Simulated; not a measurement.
# Li2O2Cu, r2SCAN with spin-orbit coupling: a self-consistent calculation at fixed positions

Program: an electronic-structure code (development build), plane waves with its own PAW datasets. The cell is strained, with displaced atoms. It was generated, and needn't be a real material.

## Input

Lengths are in Å, energies in eV and positions fractional. Keys for the starting density, mixing and convergence are left out.

```yaml
crystal:
  lattice:
    - [-0.03206, 2.711248, -0.102063]
    - [3.829279, -0.040996, -0.083928]
    - [2.006333, 1.502638, -5.002392]
  atoms:
    - { symbol: Li, position: [0.648109, 0.695321, 0.580009] }
    - { symbol: Li, position: [0.318774, 0.263051, 0.432105] }
    - { symbol: O, position: [0.647374, 0.161798, 0.691418] }
    - { symbol: O, position: [0.374578, 0.861485, 0.272679] }
    - { symbol: Cu, position: [0.005769, 0.026609, 0.015889], spin: 1, spin_axis: [0.35858, 0.26855, -0.89404] }
kpoints:
  mp_grid: { grid: [7, 5, 4], shift: [0.5, 0.5, 0.5] }
magnetization:
  noncollinear: true
  spin_orbit: true
scf:
  occupations: { method: fermi_dirac }
hamiltonian:
  pseudopotentials: { kind: paw_fr }
  xc: r2scan
basis:
  ecutwfc: 500
```

## Result

- Free energy: -8178.8500 eV per cell, -1635.7700 eV per atom (its zero depends on the PAW datasets)
- Energy extrapolated to zero smearing: -8178.8494 eV per cell
- Valence electrons: 37
- k-points at the start of the run: 140
- Spin: spinor wavefunctions
- Total spin moment of the cell: about (0.4, 0.3, -0.9) μB

Electrons near each atom are the smooth valence density's integral over a sphere (radii in Å: Li 1.40, O 0.95, Cu 1.40). The spheres may overlap, only waves up to 11 Å⁻¹ are summed, and the values aren't ionic charges. The spin moments are the program's own, under a smooth weight round each atom that overlaps its neighbours', so an atom can show some of a neighbour's spin and they needn't add up to the total.

| Atom | Electrons | Spin moment (x, y, z), μB |
|---|---|---|
| Li 1 | 3.59 | 0.01, 0.01, -0.03 |
| Li 2 | 3.89 | 0.01, 0.01, -0.04 |
| O 3 | 5.72 | 0.07, 0.05, -0.18 |
| O 4 | 5.78 | 0.10, 0.08, -0.25 |
| Cu 5 | 19.22 | 0.23, 0.17, -0.57 |

Long-wave Fourier components of the smooth valence density, as the integral over the cell of the density times exp(-iG·r), in electrons:

| h k l | d, Å | Re | Im |
|---|---|---|---|
| 0 0 1 | 4.896 | 9.73 | -1.79 |
| 0 1 1 | 3.619 | 20.4 | -3.89 |
| 0 1 0 | 3.510 | 20.1 | -3.15 |
| 1 0 1 | 2.658 | 9.05 | -2.05 |
| 1 0 0 | 2.561 | 6.34 | -0.30 |
| 0 1 2 | 2.540 | 7.40 | -5.76 |
| 0 0 2 | 2.448 | 8.30 | -4.29 |
| 0 1 -1 | 2.429 | 7.95 | 0.82 |
| 1 -1 0 | 2.235 | 8.33 | 1.50 |
| 1 1 1 | 2.183 | 7.81 | -2.83 |
| 1 0 2 | 2.161 | 19.3 | -1.81 |
| 1 1 2 | 2.060 | 9.49 | -4.90 |
| 1 -1 1 | 2.060 | 10.7 | 0.84 |
| 1 0 -1 | 2.013 | 19.4 | 0.09 |

This state isn't known to be the ground state.
